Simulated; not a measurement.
# Ca2Ti2O6, r2SCAN: a self-consistent calculation at fixed positions

Program: an electronic-structure code (development build), plane waves with its own PAW datasets. The cell matches entry 1567490 of the Crystallography Open Database, at 0.982 times its volume per atom.

## Input

Lengths are in Å, energies in eV and positions fractional. Keys for the starting density, mixing and convergence are left out.

```yaml
crystal:
  lattice:
    - [3.87253117, 0.0, 3.87253117]
    - [0.0, 3.87253117, 0.0]
    - [3.87253117, 0.0, -3.87253117]
  atoms:
    - { symbol: Ca, position: [0.0, 0.0, 0.0] }
    - { symbol: Ca, position: [0.5, 0.0, 0.5] }
    - { symbol: Ti, position: [0.0, 0.5, 0.5] }
    - { symbol: Ti, position: [0.5, 0.5, 0.0] }
    - { symbol: O, position: [0.25, 0.5, 0.75] }
    - { symbol: O, position: [0.75, 0.5, 0.25] }
    - { symbol: O, position: [0.0, 0.0, 0.5] }
    - { symbol: O, position: [0.5, 0.0, 0.0] }
    - { symbol: O, position: [0.25, 0.5, 0.25] }
    - { symbol: O, position: [0.75, 0.5, 0.75] }
kpoints:
  mp_grid: { grid: [4, 5, 4], shift: [0.0, 0.0, 0.0] }
magnetization:
  spin_polarized: true
scf:
  occupations: { method: fermi_dirac }
hamiltonian:
  pseudopotentials: { kind: paw }
  xc: r2scan
total_charge: 1
basis:
  ecutwfc: 500
```

## Result

- Free energy: -12090.4820 eV per cell, -1209.0482 eV per atom (its zero depends on the PAW datasets)
- Energy extrapolated to zero smearing: -12090.4271 eV per cell
- Valence electrons: 79
- k-points at the start of the run: 18
- Spin: collinear
- Total spin moment of the cell: about 0.7 μB

Electrons near each atom are the smooth valence density's integral over a sphere (radii in Å: Ca 1.40, Ti 1.40, O 0.95). The spheres may overlap, only waves up to 11 Å⁻¹ are summed, and the values aren't ionic charges. The spin moments are the program's own, from other spheres that don't overlap.

| Atom | Electrons | Spin moment, μB |
|---|---|---|
| Ca 1 | 8.28 | -0.01 |
| Ca 2 | 8.28 | -0.01 |
| Ti 3 | 12.08 | -0.03 |
| Ti 4 | 12.08 | -0.03 |
| O 5 | 5.71 | 0.12 |
| O 6 | 5.71 | 0.12 |
| O 7 | 5.71 | 0.12 |
| O 8 | 5.71 | 0.12 |
| O 9 | 5.71 | 0.12 |
| O 10 | 5.71 | 0.12 |

Long-wave Fourier components of the smooth valence density, as its integral over the cell times exp(-iG·r), in electrons:

| h k l | d, Å | Re | Im |
|---|---|---|---|
| 0 1 0 | 3.873 | -13.7 | 0.00 |
| 1 0 1 | 3.873 | -13.7 | 0.00 |
| 1 0 -1 | 3.873 | -13.7 | 0.00 |
| 0 0 2 | 2.738 | 15.0 | 0.00 |
| 1 1 1 | 2.738 | 15.0 | 0.00 |
| 1 1 -1 | 2.738 | 15.0 | 0.00 |
| 1 -1 1 | 2.738 | 15.0 | 0.00 |
| 1 -1 -1 | 2.738 | 15.0 | 0.00 |
| 2 0 0 | 2.738 | 15.0 | 0.00 |
| 0 1 2 | 2.236 | 18.4 | 0.00 |
| 0 1 -2 | 2.236 | 18.4 | 0.00 |
| 2 1 0 | 2.236 | 18.4 | 0.00 |
| 2 -1 0 | 2.236 | 18.4 | 0.00 |
| 0 2 0 | 1.936 | 33.3 | 0.00 |

This state isn't known to be the ground state.
